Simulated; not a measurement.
# PtCs2Cl6, a composed functional: a self-consistent calculation at fixed positions

Program: an electronic-structure code (development build), plane waves with its own PAW datasets. The cell is strained, with displaced atoms. It was generated, and needn't be a real material.

## Input

Lengths are in Å, energies in eV and positions fractional. Keys for the starting density, mixing and convergence are left out.

```yaml
crystal:
  lattice:
    - [-0.02105, 5.184216, 5.099487]
    - [5.114006, -0.01736, 5.095796]
    - [5.120842, 5.187362, -0.024196]
  atoms:
    - { symbol: Pt, position: [0.99961, 0.986725, 0.003795] }
    - { symbol: Cs, position: [0.246553, 0.296735, 0.213435] }
    - { symbol: Cs, position: [0.781962, 0.718846, 0.781179] }
    - { symbol: Cl, position: [0.715911, 0.210802, 0.266471] }
    - { symbol: Cl, position: [0.283379, 0.809999, 0.181828] }
    - { symbol: Cl, position: [0.241079, 0.748363, 0.775968] }
    - { symbol: Cl, position: [0.78505, 0.198932, 0.75594] }
    - { symbol: Cl, position: [0.227464, 0.208706, 0.780084] }
    - { symbol: Cl, position: [0.762922, 0.737668, 0.218771] }
kpoints:
  mp_grid: { grid: [3, 3, 3], shift: [0.5, 0.5, 0.0] }
magnetization:
  spin_polarized: false
scf:
  occupations: { method: fermi_dirac }
  lower_state_search: "off"
hamiltonian:
  pseudopotentials: { kind: paw }
  xc: { exchange: pbe, correlation: lda }
basis:
  ecutwfc: 420
```

## Result

- Free energy: -30679.4741 eV per cell, -3408.8305 eV per atom (its zero depends on the PAW datasets)
- Energy extrapolated to zero smearing: -30679.4738 eV per cell
- Valence electrons: 78
- k-points at the start of the run: 14
- Spin: not polarised

Electrons near each atom are the smooth valence density's integral over a sphere (radii in Å: Pt 1.40, Cs 1.40, Cl 1.28). The spheres may overlap, only waves up to 11 Å⁻¹ are summed, and the values aren't ionic charges.

| Atom | Electrons |
|---|---|
| Pt 1 | 16.85 |
| Cs 2 | 6.71 |
| Cs 3 | 6.72 |
| Cl 4 | 6.17 |
| Cl 5 | 6.20 |
| Cl 6 | 6.22 |
| Cl 7 | 6.21 |
| Cl 8 | 6.27 |
| Cl 9 | 6.20 |

Long-wave Fourier components of the smooth valence density, as the integral over the cell of the density times exp(-iG·r), in electrons:

| h k l | d, Å | Re | Im |
|---|---|---|---|
| 0 0 1 | 5.953 | 23.5 | 0.12 |
| 1 0 0 | 5.948 | 17.3 | -0.14 |
| 0 1 0 | 5.942 | 18.7 | 1.71 |
| 1 1 1 | 5.915 | 15.8 | 1.52 |
| 1 0 1 | 5.194 | 14.8 | 1.12 |
| 0 1 1 | 5.128 | 13.6 | 5.04 |
| 1 1 0 | 5.110 | 13.0 | 1.03 |
| 1 -1 0 | 3.654 | 11.9 | -1.05 |
| 0 1 -1 | 3.650 | 12.7 | 3.31 |
| 1 1 2 | 3.644 | 11.5 | 0.14 |
| 2 1 1 | 3.635 | 11.3 | 1.55 |
| 1 0 -1 | 3.629 | 11.5 | -6.52 |
| 1 2 1 | 3.610 | 11.8 | -5.45 |
| 1 -1 1 | 3.128 | 11.7 | -1.49 |

This state isn't known to be the ground state.
